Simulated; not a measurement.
# LuBi2N4Br, PBE: a self-consistent calculation at fixed positions

Program: an electronic-structure code (development build), plane waves with its own PAW datasets. The cell is a known structure type with other elements put in, at an estimated volume. It was generated, and needn't be a real material.

## Input

Lengths are in Å, energies in eV and positions fractional. Keys for the starting density, mixing and convergence are left out.

```yaml
crystal:
  lattice:
    - [3.893132, 0.0, 0.0]
    - [0.0, 3.893132, 0.0]
    - [0.0, 0.0, 9.244263]
  atoms:
    - { symbol: Lu, position: [0.0, 0.0, 0.0] }
    - { symbol: Bi, position: [0.5, 0.5, 0.7293] }
    - { symbol: Bi, position: [0.5, 0.5, 0.2707] }
    - { symbol: "N", position: [0.5, 0.0, 0.854] }
    - { symbol: "N", position: [0.0, 0.5, 0.854] }
    - { symbol: "N", position: [0.5, 0.0, 0.146] }
    - { symbol: "N", position: [0.0, 0.5, 0.146] }
    - { symbol: Br, position: [0.0, 0.0, 0.5] }
kpoints:
  mp_grid: { grid: [5, 5, 2], shift: [0.0, 0.0, 0.0] }
magnetization:
  spin_polarized: false
scf:
  occupations: { method: fermi_dirac, width: 0.0739 }
  lower_state_search: "off"
hamiltonian:
  pseudopotentials: { kind: paw }
  xc: pbe
basis:
  ecutwfc: 420
```

## Result

- Free energy: -43842.1104 eV per cell, -5480.2638 eV per atom (its zero depends on the PAW datasets)
- Energy extrapolated to zero smearing: -43842.0557 eV per cell
- Valence electrons: 82
- k-points at the start of the run: 12
- Spin: not polarised

Electrons near each atom are the smooth valence density's integral over a sphere (radii in Å: Lu 1.40, Bi 1.40, N 1.02, Br 1.40). The spheres may overlap, only waves up to 11 Å⁻¹ are summed, and the values aren't ionic charges.

| Atom | Electrons |
|---|---|
| Lu 1 | 23.08 |
| Bi 2 | 12.83 |
| Bi 3 | 12.83 |
| N 4 | 4.70 |
| N 5 | 4.70 |
| N 6 | 4.70 |
| N 7 | 4.70 |
| Br 8 | 6.06 |

Long-wave Fourier components of the smooth valence density, as its integral over the cell times exp(-iG·r), in electrons:

| h k l | d, Å | Re | Im |
|---|---|---|---|
| 0 0 1 | 9.244 | 25.5 | 0.00 |
| 0 1 0 | 3.893 | 4.14 | 0.00 |
| 1 0 0 | 3.893 | 4.14 | 0.00 |
| 0 1 1 | 3.588 | 17.5 | 0.00 |
| 0 1 -1 | 3.588 | 17.5 | 0.00 |
| 1 0 1 | 3.588 | 17.5 | 0.00 |
| 1 0 -1 | 3.588 | 17.5 | 0.00 |
| 0 0 3 | 3.081 | 7.74 | 0.00 |
| 0 1 2 | 2.978 | 35.0 | 0.00 |
| 0 1 -2 | 2.978 | 35.0 | 0.00 |
| 1 0 2 | 2.978 | 35.0 | 0.00 |
| 1 0 -2 | 2.978 | 35.0 | 0.00 |
| 1 1 0 | 2.753 | 20.3 | 0.00 |
| 1 -1 0 | 2.753 | 20.3 | 0.00 |

This state isn't known to be the ground state.
